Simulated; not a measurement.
# Cu4Ga4Se7, PBE: a self-consistent calculation at fixed positions

Program: an electronic-structure code (development build), plane waves with its own PAW datasets. The cell is a crystal's, with a point defect. It was generated, and needn't be a real material.

## Input

Lengths are in Å, energies in eV and positions fractional. Keys for the starting density, mixing and convergence are left out.

```yaml
crystal:
  lattice:
    - [-2.73274, 8.292733, 5.532553]
    - [5.522455, 0.025989, -0.010697]
    - [2.784717, 2.755148, -5.492157]
  atoms:
    - { symbol: Cu, position: [0.000509, 0.986711, 0.003297] }
    - { symbol: Cu, position: [0.497921, 0.998551, 0.500436] }
    - { symbol: Cu, position: [0.368791, 0.252306, 0.862451] }
    - { symbol: Cu, position: [0.871656, 0.241073, 0.378038] }
    - { symbol: Ga, position: [0.248332, 0.505224, 0.26458] }
    - { symbol: Ga, position: [0.753283, 0.494289, 0.755955] }
    - { symbol: Ga, position: [0.126126, 0.740869, 0.618345] }
    - { symbol: Ga, position: [0.613086, 0.746657, 0.125215] }
    - { symbol: Se, position: [0.187105, 0.379881, 0.925152] }
    - { symbol: Se, position: [0.699387, 0.35877, 0.453264] }
    - { symbol: Se, position: [0.322883, 0.112699, 0.586657] }
    - { symbol: Se, position: [0.813481, 0.118225, 0.060429] }
    - { symbol: Se, position: [0.9323, 0.87048, 0.69885] }
    - { symbol: Se, position: [0.062469, 0.632244, 0.309899] }
    - { symbol: Se, position: [0.56663, 0.62709, 0.814188] }
kpoints:
  mp_grid: { grid: [2, 4, 3], shift: [0.0, 0.5, 0.5] }
magnetization:
  spin_polarized: false
scf:
  occupations: { method: fermi_dirac }
  lower_state_search: "off"
hamiltonian:
  pseudopotentials: { kind: paw }
  xc: pbe
basis:
  ecutwfc: 420
```

## Result

- Free energy: -79919.9203 eV per cell, -5327.9947 eV per atom (its zero depends on the PAW datasets)
- Energy extrapolated to zero smearing: -79919.8978 eV per cell
- Valence electrons: 240
- k-points at the start of the run: 12
- Spin: not polarised

Electrons near each atom are the smooth valence density's integral over a sphere (radii in Å: Cu 1.40, Ga 1.40, Se 1.40). The spheres may overlap, only waves up to 11 Å⁻¹ are summed, and the values aren't ionic charges.

| Atom | Electrons |
|---|---|
| Cu 1 | 18.80 |
| Cu 2 | 18.49 |
| Cu 3 | 18.63 |
| Cu 4 | 18.74 |
| Ga 5 | 11.96 |
| Ga 6 | 12.31 |
| Ga 7 | 12.26 |
| Ga 8 | 11.94 |
| Se 9 | 15.20 |
| Se 10 | 15.22 |
| Se 11 | 15.25 |
| Se 12 | 15.21 |
| Se 13 | 15.22 |
| Se 14 | 15.28 |
| Se 15 | 15.20 |

Long-wave Fourier components of the smooth valence density, as its integral over the cell times exp(-iG·r), in electrons:

| h k l | d, Å | Re | Im |
|---|---|---|---|
| 1 0 0 | 9.900 | 14.3 | 6.25 |
| 0 0 1 | 6.087 | -6.26 | 18.5 |
| 1 0 -1 | 5.497 | 0.24 | 15.6 |
| 2 0 0 | 4.950 | 0.85 | 5.93 |
| 1 -1 -1 | 4.942 | 24.2 | -5.84 |
| 0 1 0 | 4.927 | 4.32 | -18.7 |
| 1 0 1 | 4.921 | 23.5 | -22.6 |
| 0 1 1 | 4.837 | -7.74 | 6.77 |
| 1 -1 0 | 4.795 | 8.07 | -4.39 |
| 1 1 0 | 4.106 | 5.79 | 14.3 |
| 2 -1 -1 | 4.098 | -2.46 | -14.1 |
| 2 0 -1 | 4.096 | 9.65 | -9.35 |
| 1 1 1 | 3.924 | 12.5 | -6.40 |
| 2 -1 0 | 3.887 | -12.5 | -2.35 |

This state isn't known to be the ground state.
